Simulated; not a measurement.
# WHg2Cl6, revPBE with spin-orbit coupling: a self-consistent calculation at fixed positions

Program: an electronic-structure code (development build), plane waves with its own PAW datasets. The cell is a known structure type with other elements put in, at an estimated volume. It was generated, and needn't be a real material.

## Input

Lengths are in Å, energies in eV and positions fractional. Keys for the starting density, mixing and convergence are left out.

```yaml
crystal:
  lattice:
    - [0.0, 4.906803, 4.906803]
    - [4.906803, 0.0, 4.906803]
    - [4.906803, 4.906803, 0.0]
  atoms:
    - { symbol: W, position: [0.0, 0.0, 0.0] }
    - { symbol: Hg, position: [0.25, 0.25, 0.25] }
    - { symbol: Hg, position: [0.75, 0.75, 0.75] }
    - { symbol: Cl, position: [0.2312, 0.7688, 0.7688] }
    - { symbol: Cl, position: [0.7688, 0.2312, 0.7688] }
    - { symbol: Cl, position: [0.7688, 0.2312, 0.2312] }
    - { symbol: Cl, position: [0.2312, 0.7688, 0.2312] }
    - { symbol: Cl, position: [0.7688, 0.7688, 0.2312] }
    - { symbol: Cl, position: [0.2312, 0.2312, 0.7688] }
kpoints:
  mp_grid: { grid: [3, 3, 3], shift: [0.0, 0.0, 0.0] }
magnetization:
  noncollinear: true
  spin_orbit: true
scf:
  occupations: { method: fermi_dirac }
hamiltonian:
  pseudopotentials: { kind: paw_fr }
  xc: revpbe
basis:
  ecutwfc: 420
```

## Result

- Free energy: -44645.9190 eV per cell, -4960.6577 eV per atom (its zero depends on the PAW datasets)
- Energy extrapolated to zero smearing: -44645.8961 eV per cell
- Valence electrons: 96
- k-points at the start of the run: 4
- Spin: spinor wavefunctions, with every site's spin moment under 0.01 μB

Electrons near each atom are the smooth valence density's integral over a sphere (radii in Å: W 1.40, Hg 1.40, Cl 1.28). The spheres may overlap, only waves up to 11 Å⁻¹ are summed, and the values aren't ionic charges.

| Atom | Electrons |
|---|---|
| W 1 | 12.75 |
| Hg 2 | 18.45 |
| Hg 3 | 18.45 |
| Cl 4 | 6.28 |
| Cl 5 | 6.28 |
| Cl 6 | 6.28 |
| Cl 7 | 6.28 |
| Cl 8 | 6.28 |
| Cl 9 | 6.28 |

Long-wave Fourier components of the smooth valence density, as its integral over the cell times exp(-iG·r), in electrons:

| h k l | d, Å | Re | Im |
|---|---|---|---|
| 0 0 1 | 5.666 | 15.3 | 0.00 |
| 0 1 0 | 5.666 | 15.3 | 0.00 |
| 1 0 0 | 5.666 | 15.3 | 0.00 |
| 1 1 1 | 5.666 | 15.3 | 0.00 |
| 0 1 1 | 4.907 | -11.6 | 0.00 |
| 1 0 1 | 4.907 | -11.6 | 0.00 |
| 1 1 0 | 4.907 | -11.6 | 0.00 |
| 0 1 -1 | 3.470 | 28.3 | 0.00 |
| 1 0 -1 | 3.470 | 28.3 | 0.00 |
| 1 1 2 | 3.470 | 28.3 | 0.00 |
| 1 -1 0 | 3.470 | 28.3 | 0.00 |
| 1 2 1 | 3.470 | 28.3 | 0.00 |
| 2 1 1 | 3.470 | 28.3 | 0.00 |
| 0 1 2 | 2.959 | 6.28 | 0.00 |

This state isn't known to be the ground state.
